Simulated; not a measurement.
# Li2Pt2Ga4, a composed functional: a self-consistent calculation at fixed positions

Program: an electronic-structure code (development build), plane waves with its own PAW datasets. The cell is strained, with displaced atoms. It was generated, and needn't be a real material.

## Input

Lengths are in Å, energies in eV and positions fractional. Keys for the starting density, mixing and convergence are left out.

```yaml
crystal:
  lattice:
    - [-3.081559, -0.02785, 3.124069]
    - [3.099937, -0.057418, 3.142448]
    - [-0.029568, 5.79804, -0.085268]
  atoms:
    - { symbol: Li, position: [0.028108, 0.012488, 0.003479] }
    - { symbol: Li, position: [0.523717, 0.498649, 0.519728] }
    - { symbol: Pt, position: [0.006513, 0.990487, 0.503918] }
    - { symbol: Pt, position: [0.49652, 0.522441, 0.001103] }
    - { symbol: Ga, position: [0.991304, 0.520147, 0.238211] }
    - { symbol: Ga, position: [0.496026, 0.978831, 0.744797] }
    - { symbol: Ga, position: [0.995012, 0.49224, 0.751724] }
    - { symbol: Ga, position: [0.51909, 0.982933, 0.243815] }
kpoints:
  mp_grid: { grid: [4, 4, 3], shift: [0.0, 0.5, 0.5] }
magnetization:
  spin_polarized: false
scf:
  occupations: { method: fermi_dirac }
  lower_state_search: "off"
hamiltonian:
  pseudopotentials: { kind: paw }
  xc: { exchange: b88, correlation: pbe }
basis:
  ecutwfc: 420
```

## Result

- Free energy: -40711.9902 eV per cell, -5088.9988 eV per atom (its zero depends on the PAW datasets)
- Energy extrapolated to zero smearing: -40711.9589 eV per cell
- Valence electrons: 94
- k-points at the start of the run: 24
- Spin: not polarised

Electrons near each atom are the smooth valence density's integral over a sphere (radii in Å: Li 1.40, Pt 1.40, Ga 1.40). The spheres may overlap, only waves up to 11 Å⁻¹ are summed, and the values aren't ionic charges.

| Atom | Electrons |
|---|---|
| Li 1 | 3.13 |
| Li 2 | 3.08 |
| Pt 3 | 17.21 |
| Pt 4 | 17.25 |
| Ga 5 | 12.23 |
| Ga 6 | 12.24 |
| Ga 7 | 12.24 |
| Ga 8 | 12.24 |

Long-wave Fourier components of the smooth valence density, as its integral over the cell times exp(-iG·r), in electrons:

| h k l | d, Å | Re | Im |
|---|---|---|---|
| 0 0 1 | 5.796 | 1.07 | 0.57 |
| 0 1 0 | 4.412 | 0.05 | 6.04 |
| 1 0 0 | 4.388 | 0.05 | 0.98 |
| 0 1 -1 | 3.557 | -23.0 | 0.99 |
| 1 0 -1 | 3.520 | -21.6 | -0.41 |
| 1 0 1 | 3.477 | -18.2 | -0.29 |
| 0 1 1 | 3.466 | -19.7 | 0.91 |
| 1 1 0 | 3.132 | -10.7 | -3.35 |
| 1 -1 0 | 3.091 | -10.6 | 1.77 |
| 0 0 2 | 2.898 | -10.9 | -3.62 |
| 1 1 -1 | 2.789 | -3.71 | -2.00 |
| 1 -1 1 | 2.738 | -1.44 | 2.68 |
| 1 1 1 | 2.724 | 1.91 | -1.07 |
| 1 -1 -1 | 2.716 | -0.20 | 2.62 |

This state isn't known to be the ground state.
